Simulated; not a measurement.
# Mg3Tl3Ce3, r2SCAN: a self-consistent calculation at fixed positions

Program: an electronic-structure code (development build), plane waves with its own PAW datasets. The cell matches entry 7222793 of the Crystallography Open Database, at 1.050 times its volume per atom.

## Input

Lengths are in Å, energies in eV and positions fractional. Keys for the starting density, mixing and convergence are left out.

```yaml
crystal:
  lattice:
    - [3.933558, 6.813119, 0.0]
    - [-3.933558, 6.813119, 0.0]
    - [0.0, 0.0, 4.814683]
  atoms:
    - { symbol: Mg, position: [0.7561, 0.2439, 0.5] }
    - { symbol: Mg, position: [0.2439, 0.0, 0.5] }
    - { symbol: Mg, position: [0.0, 0.7561, 0.5] }
    - { symbol: Tl, position: [0.0, 0.0, 0.0] }
    - { symbol: Tl, position: [0.6667, 0.6666, 0.5] }
    - { symbol: Tl, position: [0.3333, 0.3334, 0.5] }
    - { symbol: Ce, position: [0.42431, 0.57569, 0.0] }
    - { symbol: Ce, position: [0.57569, 0.0, 0.0] }
    - { symbol: Ce, position: [0.0, 0.42431, 0.0] }
kpoints:
  mp_grid: { grid: [3, 3, 4], shift: [0.0, 0.0, 0.0] }
magnetization:
  spin_polarized: false
scf:
  occupations: { method: fermi_dirac }
  lower_state_search: standard
hamiltonian:
  pseudopotentials: { kind: paw }
  xc: r2scan
basis:
  ecutwfc: 500
```

## Result

- Free energy: -59926.5480 eV per cell, -6658.5053 eV per atom (its zero depends on the PAW datasets)
- Energy extrapolated to zero smearing: -59926.1171 eV per cell
- Valence electrons: 105
- k-points at the start of the run: 12
- Spin: not polarised

Electrons near each atom are the smooth valence density's integral over a sphere (radii in Å: Mg 1.40, Tl 1.40, Ce 1.40). The spheres may overlap, only waves up to 11 Å⁻¹ are summed, and the values aren't ionic charges.

| Atom | Electrons |
|---|---|
| Mg 1 | 8.84 |
| Mg 2 | 8.84 |
| Mg 3 | 8.84 |
| Tl 4 | 11.44 |
| Tl 5 | 11.47 |
| Tl 6 | 11.47 |
| Ce 7 | 9.22 |
| Ce 8 | 9.22 |
| Ce 9 | 9.22 |

Long-wave Fourier components of the smooth valence density, as its integral over the cell times exp(-iG·r), in electrons:

| h k l | d, Å | Re | Im |
|---|---|---|---|
| 0 1 0 | 6.813 | 2.23 | 0.00 |
| 1 0 0 | 6.813 | 2.24 | 0.00 |
| 1 1 0 | 6.813 | 2.24 | 0.00 |
| 0 0 1 | 4.815 | -11.7 | 0.00 |
| 1 2 0 | 3.934 | 11.7 | -3.86 |
| 1 -1 0 | 3.934 | 11.7 | -3.86 |
| 2 1 0 | 3.934 | 11.7 | 3.86 |
| 0 1 1 | 3.932 | 4.18 | 0.00 |
| 0 1 -1 | 3.932 | 4.18 | 0.00 |
| 1 0 1 | 3.932 | 4.17 | 0.00 |
| 1 0 -1 | 3.932 | 4.17 | 0.00 |
| 1 1 1 | 3.932 | 4.17 | 0.00 |
| 1 1 -1 | 3.932 | 4.17 | 0.00 |
| 0 2 0 | 3.407 | 4.28 | 0.00 |

This state isn't known to be the ground state.
